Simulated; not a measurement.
# CsH5, PBE: a self-consistent calculation at fixed positions

Program: an electronic-structure code (development build), plane waves with its own PAW datasets. The system is an isolated atom, molecule or cluster in a periodic box.

## Input

Lengths are in Å, energies in eV and positions fractional. Keys for the starting density, mixing and convergence are left out.

```yaml
crystal:
  lattice:
    - [16.910887, 0.0, 0.0]
    - [0.0, 16.910887, 0.0]
    - [0.0, 0.0, 16.910887]
  atoms:
    - { symbol: Cs, position: [0.5, 0.5, 0.5] }
    - { symbol: H, position: [0.662656073, 0.5, 0.5] }
    - { symbol: H, position: [0.418671964, 0.640864291, 0.5] }
    - { symbol: H, position: [0.418671964, 0.359135709, 0.5] }
    - { symbol: H, position: [0.5, 0.5, 0.662656073] }
    - { symbol: H, position: [0.5, 0.5, 0.337343927] }
kpoints:
  mp_grid: { grid: [1, 1, 1], shift: [0.0, 0.0, 0.0] }
magnetization:
  spin_polarized: false
scf:
  occupations: { method: fermi_dirac }
  lower_state_search: "off"
hamiltonian:
  pseudopotentials: { kind: paw }
  xc: pbe
basis:
  ecutwfc: 420
```

## Result

- Free energy: -5738.3517 eV per cell, -956.3920 eV per atom (its zero depends on the PAW datasets)
- Energy extrapolated to zero smearing: -5738.1296 eV per cell
- Valence electrons: 14
- k-points at the start of the run: 1
- Spin: not polarised

Electrons near each atom are the smooth valence density's integral over a sphere (radii in Å: Cs 1.40, H 0.66). The spheres may overlap, only waves up to 11 Å⁻¹ are summed, and the values aren't ionic charges.

| Atom | Electrons |
|---|---|
| Cs 1 | 6.64 |
| H 2 | 0.47 |
| H 3 | 0.47 |
| H 4 | 0.47 |
| H 5 | 0.47 |
| H 6 | 0.47 |

Long-wave Fourier components of the smooth valence density, as its integral over the cell times exp(-iG·r), in electrons:

| h k l | d, Å | Re | Im |
|---|---|---|---|
| 0 0 1 | 16.911 | -12.6 | 0.00 |
| 0 1 0 | 16.911 | -12.8 | 0.00 |
| 1 0 0 | 16.911 | -12.8 | -0.14 |
| 0 1 1 | 11.958 | 11.4 | 0.00 |
| 0 1 -1 | 11.958 | 11.4 | 0.00 |
| 1 0 1 | 11.958 | 11.4 | 0.14 |
| 1 0 -1 | 11.958 | 11.4 | 0.14 |
| 1 1 0 | 11.958 | 11.7 | -0.26 |
| 1 -1 0 | 11.958 | 11.7 | -0.26 |
| 1 1 1 | 9.764 | -10.4 | 0.25 |
| 1 1 -1 | 9.764 | -10.4 | 0.25 |
| 1 -1 1 | 9.764 | -10.4 | 0.25 |
| 1 -1 -1 | 9.764 | -10.4 | 0.25 |
| 0 0 2 | 8.455 | 9.50 | 0.00 |

This state isn't known to be the ground state.
